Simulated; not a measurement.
# BaTiO3, PBE0: a self-consistent calculation at fixed positions

Program: an electronic-structure code (development build), plane waves with its own PAW datasets. The cell matches entry 1513252 of the Crystallography Open Database, at 0.997 times its volume per atom.

## Input

Lengths are in Å, energies in eV and positions fractional. Keys for the starting density, mixing and convergence are left out.

```yaml
crystal:
  lattice:
    - [3.98642862, 0.0, 0.0]
    - [0.0, 3.98642862, 0.0]
    - [0.0, 0.0, 4.03707689]
  atoms:
    - { symbol: Ba, position: [0.0, 0.0, 0.0] }
    - { symbol: Ti, position: [0.5, 0.5, 0.476], spin: 1.0 }
    - { symbol: O, position: [0.5, 0.5, 0.043] }
    - { symbol: O, position: [0.0, 0.5, 0.533] }
    - { symbol: O, position: [0.5, 0.0, 0.533] }
kpoints:
  mp_grid: { grid: [3, 3, 3], shift: [0, 0, 0] }
magnetization:
  spin_polarized: true
scf:
  occupations: { method: fermi_dirac }
hamiltonian:
  pseudopotentials: { kind: paw }
  xc: pbe0
basis:
  ecutwfc: 420
```

## Result

The hybrid ran on the mesh above. Its free energy and density were then corrected to a 5×5×5 mesh, by adding the change that a PBE run showed between the two meshes.

- Free energy: -10162.9409 eV per cell, -2032.5882 eV per atom (its zero depends on the PAW datasets)
- Valence electrons: 40
- k-points at the start of the run: 6
- Spin: collinear, with every site's spin moment under 0.01 μB

Electrons near each atom are the smooth valence density's integral over a sphere (radii in Å: Ba 1.40, Ti 1.40, O 0.95). The spheres may overlap, only waves up to 11 Å⁻¹ are summed, and the values aren't ionic charges.

| Atom | Electrons |
|---|---|
| Ba 1 | 7.43 |
| Ti 2 | 11.94 |
| O 3 | 5.80 |
| O 4 | 5.75 |
| O 5 | 5.75 |

Long-wave Fourier components of the smooth valence density, as its integral over the cell times exp(-iG·r), in electrons:

| h k l | d, Å | Re | Im |
|---|---|---|---|
| 0 0 1 | 4.037 | -8.43 | -0.56 |
| 0 1 0 | 3.986 | -8.47 | 0.00 |
| 1 0 0 | 3.986 | -8.47 | 0.00 |
| 0 1 1 | 2.837 | 5.56 | 2.23 |
| 0 1 -1 | 2.837 | 5.56 | -2.23 |
| 1 0 1 | 2.837 | 5.56 | 2.23 |
| 1 0 -1 | 2.837 | 5.56 | -2.23 |
| 1 1 0 | 2.819 | 5.39 | 0.00 |
| 1 -1 0 | 2.819 | 5.39 | 0.00 |
| 1 1 1 | 2.311 | 6.92 | -3.37 |
| 1 1 -1 | 2.311 | 6.92 | 3.37 |
| 1 -1 1 | 2.311 | 6.92 | -3.37 |
| 1 -1 -1 | 2.311 | 6.92 | 3.37 |
| 0 0 2 | 2.018 | 13.8 | -2.72 |

This state isn't known to be the ground state. A hybrid can settle in a wrong state on a partly filled d or f shell, so these values are doubtful.
